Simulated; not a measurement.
# O4Cl4Fe4, r2SCAN +U: a self-consistent calculation at fixed positions

Program: an electronic-structure code (development build), plane waves with its own PAW datasets. The cell is a known structure type with other elements put in, at an estimated volume. It was generated, and needn't be a real material.

## Input

Lengths are in Å, energies in eV and positions fractional. Keys for the starting density, mixing and convergence are left out.

```yaml
crystal:
  lattice:
    - [3.73302438, 0.0, 0.0]
    - [0.0, 6.62794313, 0.0]
    - [0.0, 0.0, 7.93243114]
  atoms:
    - { symbol: O, position: [0.75, 0.375, 0.9446] }
    - { symbol: O, position: [0.75, 0.875, 0.9446] }
    - { symbol: O, position: [0.25, 0.125, 0.0554] }
    - { symbol: O, position: [0.25, 0.625, 0.0554] }
    - { symbol: Cl, position: [0.25, 0.125, 0.66804] }
    - { symbol: Cl, position: [0.25, 0.625, 0.66804] }
    - { symbol: Cl, position: [0.75, 0.375, 0.33196] }
    - { symbol: Cl, position: [0.75, 0.875, 0.33196] }
    - { symbol: Fe, position: [0.25, 0.375, 0.88068] }
    - { symbol: Fe, position: [0.25, 0.875, 0.88068] }
    - { symbol: Fe, position: [0.75, 0.125, 0.11932] }
    - { symbol: Fe, position: [0.75, 0.625, 0.11932] }
kpoints:
  mp_grid: { grid: [5, 3, 3], shift: [0.5, 0.5, 0.0] }
magnetization:
  spin_polarized: true
scf:
  occupations: { method: fermi_dirac }
hamiltonian:
  pseudopotentials: { kind: paw }
  xc: r2scan
  hubbard:
    projectors: all-electron-ortho-atomic
    sites: [{ species: Fe, l: d, u: 5.73, j: 0.81 }]
basis:
  ecutwfc: 500
```

## Result

- Free energy: -24551.4740 eV per cell, -2045.9562 eV per atom (its zero depends on the PAW datasets)
- Energy extrapolated to zero smearing: -24551.4740 eV per cell
- Valence electrons: 116
- k-points at the start of the run: 23 (the crystal's symmetry wasn't imposed)
- Spin: collinear
- Total spin moment of the cell: about 0.0 μB

Electrons near each atom are the smooth valence density's integral over a sphere (radii in Å: O 0.95, Cl 1.28, Fe 1.40). The spheres may overlap, only waves up to 11 Å⁻¹ are summed, and the values aren't ionic charges. The spin moments are the program's own, from other spheres that don't overlap.

| Atom | Electrons | Spin moment, μB |
|---|---|---|
| O 1 | 5.80 | 0.01 |
| O 2 | 5.80 | 0.01 |
| O 3 | 5.80 | -0.01 |
| O 4 | 5.80 | -0.01 |
| Cl 5 | 6.28 | 0.16 |
| Cl 6 | 6.28 | 0.16 |
| Cl 7 | 6.28 | -0.16 |
| Cl 8 | 6.28 | -0.16 |
| Fe 9 | 15.52 | 3.96 |
| Fe 10 | 15.52 | 3.96 |
| Fe 11 | 15.52 | -3.96 |
| Fe 12 | 15.52 | -3.96 |

Long-wave Fourier components of the smooth valence density, as its integral over the cell times exp(-iG·r), in electrons:

| h k l | d, Å | Re | Im |
|---|---|---|---|
| 0 0 1 | 7.932 | 52.8 | 0.00 |
| 0 0 2 | 3.966 | 9.54 | 0.00 |
| 1 0 1 | 3.378 | 39.5 | 0.00 |
| 1 0 -1 | 3.378 | -39.5 | 0.00 |
| 0 2 1 | 3.058 | -24.0 | 0.00 |
| 0 2 -1 | 3.058 | 24.0 | 0.00 |
| 1 0 2 | 2.718 | 20.9 | 0.00 |
| 1 0 -2 | 2.718 | -20.9 | 0.00 |
| 0 0 3 | 2.644 | -6.08 | 0.00 |
| 0 2 2 | 2.543 | -59.4 | 0.00 |
| 0 2 -2 | 2.543 | 59.4 | 0.00 |
| 1 2 0 | 2.478 | 13.8 | 0.00 |
| 1 -2 0 | 2.478 | -13.8 | 0.00 |
| 1 2 1 | 2.365 | 18.2 | 0.00 |

This state isn't known to be the ground state.
